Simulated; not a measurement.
# F4, Hartree-Fock: a self-consistent calculation at fixed positions

Program: an electronic-structure code (development build), plane waves with its own PAW datasets. The cell is a known structure type with other elements put in, then strained and with its atoms displaced. It was generated, and needn't be a real material.

## Input

Lengths are in Å, energies in eV and positions fractional. Keys for the starting density, mixing and convergence are left out.

```yaml
crystal:
  lattice:
    - [2.305525, 1.683713, 0.000566]
    - [2.319883, -1.703631, -0.006546]
    - [0.007756, -0.012797, -5.973826]
  atoms:
    - { symbol: F, position: [0.127656, 0.884192, 0.90531] }
    - { symbol: F, position: [0.325886, 0.627554, 0.388124] }
    - { symbol: F, position: [0.947051, 0.09584, 0.12331] }
    - { symbol: F, position: [0.614441, 0.387252, 0.583781] }
kpoints:
  mp_grid: { grid: [5, 5, 2], shift: [0, 0, 0] }
magnetization:
  spin_polarized: false
scf:
  occupations: { method: fermi_dirac, width: 0.0624 }
hamiltonian:
  pseudopotentials: { kind: paw }
  xc: hf
basis:
  ecutwfc: 420
```

## Result

The hybrid ran on the mesh above. Its free energy and density were then corrected to a 7×7×3 mesh, by adding the change that a PBE run showed between the two meshes.

- Free energy: -3184.7994 eV per cell, -796.1998 eV per atom (its zero depends on the PAW datasets)
- Valence electrons: 28
- k-points at the start of the run: 26
- Spin: not polarised

Electrons near each atom are the smooth valence density's integral over a sphere (radii in Å: F 0.96). The spheres may overlap, only waves up to 11 Å⁻¹ are summed, and the values aren't ionic charges.

| Atom | Electrons |
|---|---|
| F 1 | 6.59 |
| F 2 | 6.59 |
| F 3 | 6.60 |
| F 4 | 6.59 |

Long-wave Fourier components of the smooth valence density, as its integral over the cell times exp(-iG·r), in electrons:

| h k l | d, Å | Re | Im |
|---|---|---|---|
| 0 0 1 | 5.974 | -0.55 | -1.83 |
| 0 0 2 | 2.987 | 5.49 | 0.23 |
| 0 1 0 | 2.744 | 0.56 | 0.82 |
| 1 0 0 | 2.722 | 2.09 | -3.07 |
| 0 1 1 | 2.498 | 11.2 | 0.33 |
| 0 1 -1 | 2.489 | 11.0 | 1.17 |
| 1 0 -1 | 2.478 | 11.7 | 0.46 |
| 1 0 1 | 2.475 | 9.06 | -2.82 |
| 1 1 0 | 2.313 | 17.1 | -0.28 |
| 1 1 1 | 2.159 | -0.14 | -2.86 |
| 1 1 -1 | 2.155 | -0.51 | -0.94 |
| 0 1 2 | 2.026 | -10.5 | -0.44 |
| 0 1 -2 | 2.016 | 8.95 | 0.66 |
| 1 0 -2 | 2.014 | -10.2 | 0.09 |

This state isn't known to be the ground state.
